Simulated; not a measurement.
# Ge2Zn2P4, r2SCAN: a self-consistent calculation at fixed positions

Program: an electronic-structure code (development build), plane waves with its own PAW datasets. The cell is strained, with displaced atoms. It was generated, and needn't be a real material.

## Input

Lengths are in Å, energies in eV and positions fractional. Keys for the starting density, mixing and convergence are left out.

```yaml
crystal:
  lattice:
    - [0.057225, 5.36593, -0.038787]
    - [5.494351, 0.057225, 0.000829]
    - [2.774972, 2.749796, -5.460378]
  atoms:
    - { symbol: Ge, position: [0.46319, 0.512767, 0.017678] }
    - { symbol: Ge, position: [0.296716, 0.756031, 0.437759] }
    - { symbol: Zn, position: [0.98923, 0.989214, 0.00025] }
    - { symbol: Zn, position: [0.733874, 0.239002, 0.462373] }
    - { symbol: P, position: [0.388917, 0.400314, 0.750586] }
    - { symbol: P, position: [0.586218, 0.194941, 0.243016] }
    - { symbol: P, position: [0.884902, 0.875351, 0.702388] }
    - { symbol: P, position: [0.111128, 0.609835, 0.278772] }
kpoints:
  mp_grid: { grid: [4, 4, 4], shift: [0.5, 0.0, 0.5] }
magnetization:
  spin_polarized: false
scf:
  occupations: { method: fermi_dirac }
  lower_state_search: "off"
hamiltonian:
  pseudopotentials: { kind: paw }
  xc: r2scan
basis:
  ecutwfc: 500
```

## Result

- Free energy: -18293.2939 eV per cell, -2286.6617 eV per atom (its zero depends on the PAW datasets)
- Energy extrapolated to zero smearing: -18293.2914 eV per cell
- Valence electrons: 72
- k-points at the start of the run: 32
- Spin: not polarised

Electrons near each atom are the smooth valence density's integral over a sphere (radii in Å: Ge 1.40, Zn 1.40, P 1.39). The spheres may overlap, only waves up to 11 Å⁻¹ are summed, and the values aren't ionic charges.

| Atom | Electrons |
|---|---|
| Ge 1 | 13.52 |
| Ge 2 | 13.26 |
| Zn 3 | 11.16 |
| Zn 4 | 11.77 |
| P 5 | 4.56 |
| P 6 | 5.09 |
| P 7 | 4.50 |
| P 8 | 4.94 |

Long-wave Fourier components of the smooth valence density, as the integral over the cell of the density times exp(-iG·r), in electrons:

| h k l | d, Å | Re | Im |
|---|---|---|---|
| 0 0 1 | 5.441 | -0.43 | -8.41 |
| 0 1 0 | 4.905 | -2.19 | 2.50 |
| 0 1 1 | 4.903 | -1.95 | 1.35 |
| 1 0 1 | 4.839 | -0.96 | 1.31 |
| 1 0 0 | 4.785 | -5.98 | -3.42 |
| 1 1 1 | 3.879 | 0.92 | -3.12 |
| 1 -1 0 | 3.798 | 0.40 | 4.10 |
| 1 1 2 | 3.174 | 34.3 | 2.14 |
| 1 1 0 | 3.144 | 36.9 | 8.75 |
| 1 -1 1 | 3.130 | 34.8 | 12.9 |
| 1 -1 -1 | 3.099 | 34.7 | -10.8 |
| 0 1 -1 | 3.028 | -3.23 | -1.28 |
| 0 1 2 | 3.026 | -1.68 | 2.65 |
| 1 0 2 | 3.025 | 0.39 | -0.73 |

This state isn't known to be the ground state.
